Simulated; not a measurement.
# Br4Bi2Ag2, PBE0: a self-consistent calculation at fixed positions

Program: an electronic-structure code (development build), plane waves with its own PAW datasets. The cell is a known structure type with other elements put in, at an estimated volume, with no exact symmetry. It was generated, and needn't be a real material.

## Input

Lengths are in Å, energies in eV and positions fractional. Keys for the starting density, mixing and convergence are left out.

```yaml
crystal:
  lattice:
    - [-3.93721968, 3.9378662, 3.61618262]
    - [3.93701283, -3.93802709, 3.61613165]
    - [3.93689392, 3.93770132, -3.61635749]
  atoms:
    - { symbol: Br, position: [0.680552, 0.181126, 0.856894] }
    - { symbol: Br, position: [0.18152, 0.314797, 0.508866] }
    - { symbol: Br, position: [0.316782, 0.819043, 0.138385] }
    - { symbol: Br, position: [0.804291, 0.680547, 0.503307] }
    - { symbol: Bi, position: [0.253109, 0.252457, 0.005662] }
    - { symbol: Bi, position: [0.762499, 0.756353, 0.98955] }
    - { symbol: Ag, position: [0.249456, 0.745663, 0.502102] }
    - { symbol: Ag, position: [0.753745, 0.252788, 0.505785] }
kpoints:
  mp_grid: { grid: [2, 2, 2], shift: [0, 0, 0] }
magnetization:
  spin_polarized: false
scf:
  occupations: { method: fermi_dirac }
hamiltonian:
  pseudopotentials: { kind: paw }
  xc: pbe0
basis:
  ecutwfc: 420
```

## Result

The hybrid ran on the mesh above. Its free energy and density were then corrected to a 4×4×3 mesh, by adding the change that a PBE run showed between the two meshes.

- Free energy: -51120.9230 eV per cell, -6390.1154 eV per atom (its zero depends on the PAW datasets)
- Valence electrons: 96
- k-points at the start of the run: 8
- Spin: not polarised

Electrons near each atom are the smooth valence density's integral over a sphere (radii in Å: Br 1.40, Bi 1.40, Ag 1.40). The spheres may overlap, only waves up to 11 Å⁻¹ are summed, and the values aren't ionic charges.

| Atom | Electrons |
|---|---|
| Br 1 | 6.06 |
| Br 2 | 6.06 |
| Br 3 | 6.04 |
| Br 4 | 6.05 |
| Bi 5 | 12.55 |
| Bi 6 | 12.55 |
| Ag 7 | 17.92 |
| Ag 8 | 17.96 |

Long-wave Fourier components of the smooth valence density, as its integral over the cell times exp(-iG·r), in electrons:

| h k l | d, Å | Re | Im |
|---|---|---|---|
| 1 -1 0 | 5.569 | -12.7 | 0.12 |
| 0 0 1 | 5.568 | -13.2 | 1.70 |
| 0 1 -1 | 5.327 | 1.38 | 0.23 |
| 1 0 0 | 5.327 | 0.72 | 0.10 |
| 1 0 -1 | 5.327 | 2.37 | -0.50 |
| 0 1 0 | 5.326 | -0.32 | -0.09 |
| 1 -1 1 | 3.938 | 38.3 | -1.39 |
| 1 -1 -1 | 3.937 | 38.5 | -0.78 |
| 1 1 -1 | 3.616 | -31.3 | 1.83 |
| 1 -2 1 | 3.167 | 8.77 | 0.00 |
| 2 -1 0 | 3.167 | 8.98 | 0.42 |
| 0 1 -2 | 3.166 | -6.46 | -0.15 |
| 1 0 1 | 3.166 | -9.25 | -0.11 |
| 2 -1 -1 | 3.166 | -7.16 | -0.79 |

This state isn't known to be the ground state.
